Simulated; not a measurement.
# Ba2Cs2F2, RPBE: a self-consistent calculation at fixed positions

Program: an electronic-structure code (development build), plane waves with its own PAW datasets. The cell is a known structure type with other elements put in, at an estimated volume. It was generated, and needn't be a real material.

## Input

Lengths are in Å, energies in eV and positions fractional. Keys for the starting density, mixing and convergence are left out.

```yaml
crystal:
  lattice:
    - [4.762849, 0.0, 0.0]
    - [0.0, 4.762849, 0.0]
    - [0.0, 0.0, 7.861659]
  atoms:
    - { symbol: Ba, position: [0.25, 0.25, 0.1911] }
    - { symbol: Ba, position: [0.75, 0.75, 0.8089] }
    - { symbol: Cs, position: [0.25, 0.25, 0.6497] }
    - { symbol: Cs, position: [0.75, 0.75, 0.3503] }
    - { symbol: F, position: [0.75, 0.25, 0.0] }
    - { symbol: F, position: [0.25, 0.75, 0.0] }
kpoints:
  mp_grid: { grid: [4, 4, 3], shift: [0.0, 0.0, 0.5] }
magnetization:
  spin_polarized: false
scf:
  occupations: { method: fermi_dirac }
  lower_state_search: "off"
hamiltonian:
  pseudopotentials: { kind: paw }
  xc: rpbe
basis:
  ecutwfc: 420
```

## Result

- Free energy: -24900.8851 eV per cell, -4150.1475 eV per atom (its zero depends on the PAW datasets)
- Energy extrapolated to zero smearing: -24900.7869 eV per cell
- Valence electrons: 52
- k-points at the start of the run: 12
- Spin: not polarised

Electrons near each atom are the smooth valence density's integral over a sphere (radii in Å: Ba 1.40, Cs 1.40, F 0.96). The spheres may overlap, only waves up to 11 Å⁻¹ are summed, and the values aren't ionic charges.

| Atom | Electrons |
|---|---|
| Ba 1 | 7.42 |
| Ba 2 | 7.42 |
| Cs 3 | 6.76 |
| Cs 4 | 6.76 |
| F 5 | 6.68 |
| F 6 | 6.68 |

Long-wave Fourier components of the smooth valence density, as its integral over the cell times exp(-iG·r), in electrons:

| h k l | d, Å | Re | Im |
|---|---|---|---|
| 0 0 1 | 7.862 | 10.5 | 0.00 |
| 0 1 1 | 4.074 | -2.22 | 0.00 |
| 0 1 -1 | 4.074 | 2.22 | 0.00 |
| 1 0 1 | 4.074 | -2.22 | 0.00 |
| 1 0 -1 | 4.074 | 2.22 | 0.00 |
| 0 0 2 | 3.931 | 2.09 | 0.00 |
| 1 1 0 | 3.368 | -3.46 | 0.00 |
| 1 -1 0 | 3.368 | 3.46 | 0.00 |
| 1 1 1 | 3.096 | 12.1 | 0.00 |
| 1 1 -1 | 3.096 | 12.1 | 0.00 |
| 1 -1 1 | 3.096 | -12.1 | 0.00 |
| 1 -1 -1 | 3.096 | -12.1 | 0.00 |
| 0 1 2 | 3.032 | -10.5 | 0.00 |
| 0 1 -2 | 3.032 | 10.5 | 0.00 |

This state isn't known to be the ground state.
